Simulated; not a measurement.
# N2Ti2I2, PBE +U: a self-consistent calculation at fixed positions

Program: an electronic-structure code (development build), plane waves with its own PAW datasets. The cell is strained, with displaced atoms. It was generated, and needn't be a real material.

## Input

Lengths are in Å, energies in eV and positions fractional. Keys for the starting density, mixing and convergence are left out.

```yaml
crystal:
  lattice:
    - [4.023583, -0.095648, 0.051385]
    - [-0.085309, 3.546522, 0.026998]
    - [0.116761, 0.068782, 8.821692]
  atoms:
    - { symbol: "N", position: [0.985864, 0.950651, 0.967213] }
    - { symbol: "N", position: [0.477971, 0.517944, 0.041908] }
    - { symbol: Ti, position: [0.989664, 0.491462, 0.07974], spin: 1.0 }
    - { symbol: Ti, position: [0.489612, 0.950652, 0.932425], spin: 1.0 }
    - { symbol: I, position: [0.999382, 0.008738, 0.317031] }
    - { symbol: I, position: [0.479283, 0.514789, 0.69033] }
kpoints:
  mp_grid: { grid: [5, 5, 2], shift: [0.0, 0.5, 0.5] }
magnetization:
  spin_polarized: true
scf:
  occupations: { method: fermi_dirac }
hamiltonian:
  pseudopotentials: { kind: paw }
  xc: pbe
  hubbard:
    sites: [{ species: Ti, l: d, u_eff: 6.93 }]
    projectors: all-electron-ortho-atomic
basis:
  ecutwfc: 420
```

## Result

- Free energy: -20787.1266 eV per cell, -3464.5211 eV per atom (its zero depends on the PAW datasets)
- Energy extrapolated to zero smearing: -20787.1266 eV per cell
- Valence electrons: 68
- k-points at the start of the run: 25
- Spin: collinear, with every site's spin moment under 0.01 μB

Electrons near each atom are the smooth valence density's integral over a sphere (radii in Å: N 1.02, Ti 1.40, I 1.40). The spheres may overlap, only waves up to 11 Å⁻¹ are summed, and the values aren't ionic charges.

| Atom | Electrons |
|---|---|
| N 1 | 5.07 |
| N 2 | 5.12 |
| Ti 3 | 11.43 |
| Ti 4 | 11.59 |
| I 5 | 15.20 |
| I 6 | 15.19 |

Long-wave Fourier components of the smooth valence density, as its integral over the cell times exp(-iG·r), in electrons:

| h k l | d, Å | Re | Im |
|---|---|---|---|
| 0 0 1 | 8.819 | 16.8 | -0.72 |
| 0 0 2 | 4.409 | 0.11 | -0.43 |
| 1 0 0 | 4.019 | 0.12 | -1.80 |
| 1 0 1 | 3.694 | 0.98 | -26.8 |
| 1 0 -1 | 3.621 | -2.44 | 27.1 |
| 0 1 0 | 3.543 | -0.48 | 4.17 |
| 0 1 1 | 3.306 | -3.44 | -8.61 |
| 0 1 -1 | 3.269 | 2.14 | 14.9 |
| 1 0 2 | 3.010 | -0.63 | 6.83 |
| 0 0 3 | 2.939 | 26.3 | -2.03 |
| 1 0 -2 | 2.932 | 0.45 | -5.18 |
| 0 1 2 | 2.784 | 0.19 | 29.0 |
| 0 1 -2 | 2.740 | 2.30 | -24.3 |
| 1 -1 0 | 2.724 | 11.7 | 4.26 |

This state isn't known to be the ground state.
